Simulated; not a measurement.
# As4Sn2Zn2, a composed functional: a self-consistent calculation at fixed positions

Program: an electronic-structure code (development build), plane waves with its own PAW datasets. The cell is a known structure type with other elements put in, then strained and with its atoms displaced. It was generated, and needn't be a real material.

## Input

Lengths are in Å, energies in eV and positions fractional. Keys for the starting density, mixing and convergence are left out.

```yaml
crystal:
  lattice:
    - [0.117658, 5.961668, -0.071989]
    - [5.979909, 0.117658, -0.066338]
    - [3.11401, 3.110446, -5.896243]
  atoms:
    - { symbol: As, position: [0.349284, 0.374225, 0.774781] }
    - { symbol: As, position: [0.623795, 0.11957, 0.261718] }
    - { symbol: As, position: [0.870728, 0.826346, 0.771732] }
    - { symbol: As, position: [0.165925, 0.638605, 0.245636] }
    - { symbol: Sn, position: [0.472395, 0.484321, 0.002864] }
    - { symbol: Sn, position: [0.269862, 0.727165, 0.532899] }
    - { symbol: Zn, position: [0.019582, 0.981327, 0.986129] }
    - { symbol: Zn, position: [0.703659, 0.265881, 0.495237] }
kpoints:
  mp_grid: { grid: [2, 2, 2], shift: [0, 0, 0] }
magnetization:
  spin_polarized: false
scf:
  occupations: { method: fermi_dirac, width: 0.0285 }
hamiltonian:
  pseudopotentials: { kind: paw }
  xc: { preset: r2scan0, exx: 0.206 }
basis:
  ecutwfc: 500
```

## Result

The hybrid ran on the mesh above. Its free energy and density were then corrected to a 4×4×3 mesh, by adding the change that an r2SCAN run showed between the two meshes.

- Free energy: -38181.5962 eV per cell, -4772.6995 eV per atom (its zero depends on the PAW datasets)
- Valence electrons: 112
- k-points at the start of the run: 8
- Spin: not polarised

Electrons near each atom are the smooth valence density's integral over a sphere (radii in Å: As 1.40, Sn 1.40, Zn 1.40). The spheres may overlap, only waves up to 11 Å⁻¹ are summed, and the values aren't ionic charges.

| Atom | Electrons |
|---|---|
| As 1 | 14.50 |
| As 2 | 14.14 |
| As 3 | 14.18 |
| As 4 | 14.17 |
| Sn 5 | 12.46 |
| Sn 6 | 12.51 |
| Zn 7 | 11.11 |
| Zn 8 | 11.02 |

Long-wave Fourier components of the smooth valence density, as its integral over the cell times exp(-iG·r), in electrons:

| h k l | d, Å | Re | Im |
|---|---|---|---|
| 0 0 1 | 5.825 | 3.47 | 2.50 |
| 0 1 1 | 5.364 | -3.81 | -2.78 |
| 1 0 1 | 5.355 | 6.02 | 1.41 |
| 0 1 0 | 5.271 | -5.51 | 4.28 |
| 1 0 0 | 5.254 | -6.43 | -7.59 |
| 1 1 1 | 4.303 | -0.34 | -3.50 |
| 1 -1 0 | 4.139 | 0.36 | -1.65 |
| 1 1 2 | 3.516 | 29.9 | -41.6 |
| 1 1 0 | 3.409 | 33.2 | 46.6 |
| 1 -1 1 | 3.376 | 40.8 | 41.1 |
| 1 -1 -1 | 3.372 | 34.7 | -42.0 |
| 1 0 2 | 3.289 | -7.30 | 1.33 |
| 0 1 2 | 3.289 | 4.68 | -0.70 |
| 0 1 -1 | 3.224 | 4.01 | 4.26 |

This state isn't known to be the ground state.
